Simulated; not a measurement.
# Rb4I12Pt2Br, PBEsol: a self-consistent calculation at fixed positions

Program: an electronic-structure code (development build), plane waves with its own PAW datasets. The cell is a crystal's, with a point defect. It was generated, and needn't be a real material.

## Input

Lengths are in Å, energies in eV and positions fractional. Keys for the starting density, mixing and convergence are left out.

```yaml
crystal:
  lattice:
    - [-5.732137, 0.011564, 5.813329]
    - [5.704169, 0.057442, 5.785361]
    - [0.045878, 11.346659, 0.069006]
  atoms:
    - { symbol: Rb, position: [0.015908, 0.493546, 0.233764] }
    - { symbol: Rb, position: [0.475817, 0.016952, 0.750866] }
    - { symbol: Rb, position: [0.961474, 0.547772, 0.742517] }
    - { symbol: Rb, position: [0.485175, 0.997634, 0.255146] }
    - { symbol: I, position: [0.261943, 0.246281, 0.002808] }
    - { symbol: I, position: [0.71417, 0.715983, 0.509104] }
    - { symbol: I, position: [0.259957, 0.235611, 0.508887] }
    - { symbol: I, position: [0.743371, 0.745505, 0.998702] }
    - { symbol: I, position: [0.247436, 0.722983, 0.495375] }
    - { symbol: I, position: [0.767919, 0.222437, 0.987877] }
    - { symbol: I, position: [0.271668, 0.723503, 0.990188] }
    - { symbol: I, position: [0.735326, 0.243942, 0.522633] }
    - { symbol: I, position: [0.963542, 0.990757, 0.218217] }
    - { symbol: I, position: [0.501202, 0.528197, 0.760615] }
    - { symbol: I, position: [0.020174, 0.987694, 0.771604] }
    - { symbol: I, position: [0.523104, 0.460604, 0.257814] }
    - { symbol: Pt, position: [0.986289, 0.003864, 0.995954] }
    - { symbol: Pt, position: [0.484837, 0.520992, 0.50774] }
    - { symbol: Br, position: [0.022698, 0.988534, 0.451155] }
kpoints:
  mp_grid: { grid: [3, 3, 2], shift: [0.5, 0.5, 0.0] }
magnetization:
  spin_polarized: false
scf:
  occupations: { method: fermi_dirac }
  lower_state_search: "off"
hamiltonian:
  pseudopotentials: { kind: paw }
  xc: pbesol
basis:
  ecutwfc: 420
```

## Result

- Free energy: -129570.3427 eV per cell, -6819.4917 eV per atom (its zero depends on the PAW datasets)
- Energy extrapolated to zero smearing: -129570.2063 eV per cell
- Valence electrons: 283
- k-points at the start of the run: 10
- Spin: not polarised

Electrons near each atom are the smooth valence density's integral over a sphere (radii in Å: Rb 1.40, I 1.40, Pt 1.40, Br 1.40). The spheres may overlap, only waves up to 11 Å⁻¹ are summed, and the values aren't ionic charges.

| Atom | Electrons |
|---|---|
| Rb 1 | 7.42 |
| Rb 2 | 7.43 |
| Rb 3 | 7.43 |
| Rb 4 | 7.42 |
| I 5 | 15.01 |
| I 6 | 15.17 |
| I 7 | 15.03 |
| I 8 | 15.01 |
| I 9 | 15.13 |
| I 10 | 15.12 |
| I 11 | 15.01 |
| I 12 | 15.01 |
| I 13 | 15.16 |
| I 14 | 15.01 |
| I 15 | 15.14 |
| I 16 | 15.02 |
| Pt 17 | 16.99 |
| Pt 18 | 16.94 |
| Br 19 | 6.04 |

Long-wave Fourier components of the smooth valence density, as its integral over the cell times exp(-iG·r), in electrons:

| h k l | d, Å | Re | Im |
|---|---|---|---|
| 0 0 1 | 11.346 | -0.13 | 5.32 |
| 1 0 0 | 8.163 | -2.28 | 1.74 |
| 0 1 0 | 8.123 | 3.33 | 4.02 |
| 0 1 1 | 6.650 | 28.6 | -3.58 |
| 1 0 1 | 6.635 | 36.9 | 2.09 |
| 1 0 -1 | 6.618 | 33.2 | 6.55 |
| 0 1 -1 | 6.561 | 40.1 | -0.11 |
| 1 1 0 | 5.799 | 66.7 | 1.04 |
| 1 -1 0 | 5.718 | 66.5 | 2.10 |
| 0 0 2 | 5.673 | 66.2 | -0.35 |
| 1 1 1 | 5.189 | 6.92 | 7.38 |
| 1 1 -1 | 5.139 | -9.38 | 3.12 |
| 1 -1 -1 | 5.123 | -0.89 | 8.05 |
| 1 -1 1 | 5.090 | 3.26 | 7.07 |

This state isn't known to be the ground state.
